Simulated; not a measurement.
# Tl2SeGeSi4, a composed functional: a self-consistent calculation at fixed positions

Program: an electronic-structure code (development build), plane waves with its own PAW datasets. The cell is a known structure type with other elements put in, at an estimated volume. It was generated, and needn't be a real material.

## Input

Lengths are in Å, energies in eV and positions fractional. Keys for the starting density, mixing and convergence are left out.

```yaml
crystal:
  lattice:
    - [-3.723078, 3.723078, 3.143463]
    - [3.723078, -3.723078, 3.143463]
    - [3.723078, 3.723078, -3.143463]
  atoms:
    - { symbol: Tl, position: [0.5, 0.0, 0.5] }
    - { symbol: Tl, position: [0.0, 0.5, 0.5] }
    - { symbol: Se, position: [0.5, 0.5, 0.0] }
    - { symbol: Ge, position: [0.0, 0.0, 0.0] }
    - { symbol: Si, position: [0.94972, 0.94972, 0.34988] }
    - { symbol: Si, position: [0.05028, 0.40016, 0.0] }
    - { symbol: Si, position: [0.59984, 0.59984, 0.65012] }
    - { symbol: Si, position: [0.40016, 0.05028, 0.0] }
kpoints:
  mp_grid: { grid: [4, 4, 4], shift: [0.0, 0.0, 0.0] }
magnetization:
  spin_polarized: false
scf:
  occupations: { method: cold, width: 0.0602 }
  lower_state_search: "off"
hamiltonian:
  pseudopotentials: { kind: paw }
  xc:
    exchange: { pbe: { weight: 1.0, kappa: 0.743, mu: 0.2538 } }
    correlation: pbe
basis:
  ecutwfc: 420
```

## Result

- Free energy: -35347.5853 eV per cell, -4418.4482 eV per atom (its zero depends on the PAW datasets)
- Energy extrapolated to zero smearing: -35347.5836 eV per cell
- Valence electrons: 72
- k-points at the start of the run: 13
- Spin: not polarised

Electrons near each atom are the smooth valence density's integral over a sphere (radii in Å: Tl 1.40, Se 1.40, Ge 1.40, Si 1.40). The spheres may overlap, only waves up to 11 Å⁻¹ are summed, and the values aren't ionic charges.

| Atom | Electrons |
|---|---|
| Tl 1 | 11.32 |
| Tl 2 | 11.32 |
| Se 3 | 15.12 |
| Ge 4 | 13.45 |
| Si 5 | 3.12 |
| Si 6 | 3.12 |
| Si 7 | 3.12 |
| Si 8 | 3.12 |

Long-wave Fourier components of the smooth valence density, as its integral over the cell times exp(-iG·r), in electrons:

| h k l | d, Å | Re | Im |
|---|---|---|---|
| 0 0 1 | 5.265 | 7.55 | 0.00 |
| 1 -1 0 | 5.265 | 7.55 | 0.00 |
| 0 1 0 | 4.804 | -0.89 | 0.00 |
| 0 1 -1 | 4.804 | -0.89 | 0.00 |
| 1 0 0 | 4.804 | -0.89 | 0.00 |
| 1 0 -1 | 4.804 | -0.89 | 0.00 |
| 1 -1 1 | 3.723 | 35.9 | 0.00 |
| 1 -1 -1 | 3.723 | 35.9 | 0.00 |
| 1 1 -1 | 3.143 | 31.1 | 0.00 |
| 2 -1 0 | 2.943 | -1.29 | 2.75 |
| 2 -1 -1 | 2.943 | -1.29 | 2.75 |
| 0 1 1 | 2.943 | -1.29 | -2.75 |
| 0 1 -2 | 2.943 | -1.29 | -2.75 |
| 1 0 1 | 2.943 | -1.29 | -2.75 |

This state isn't known to be the ground state.
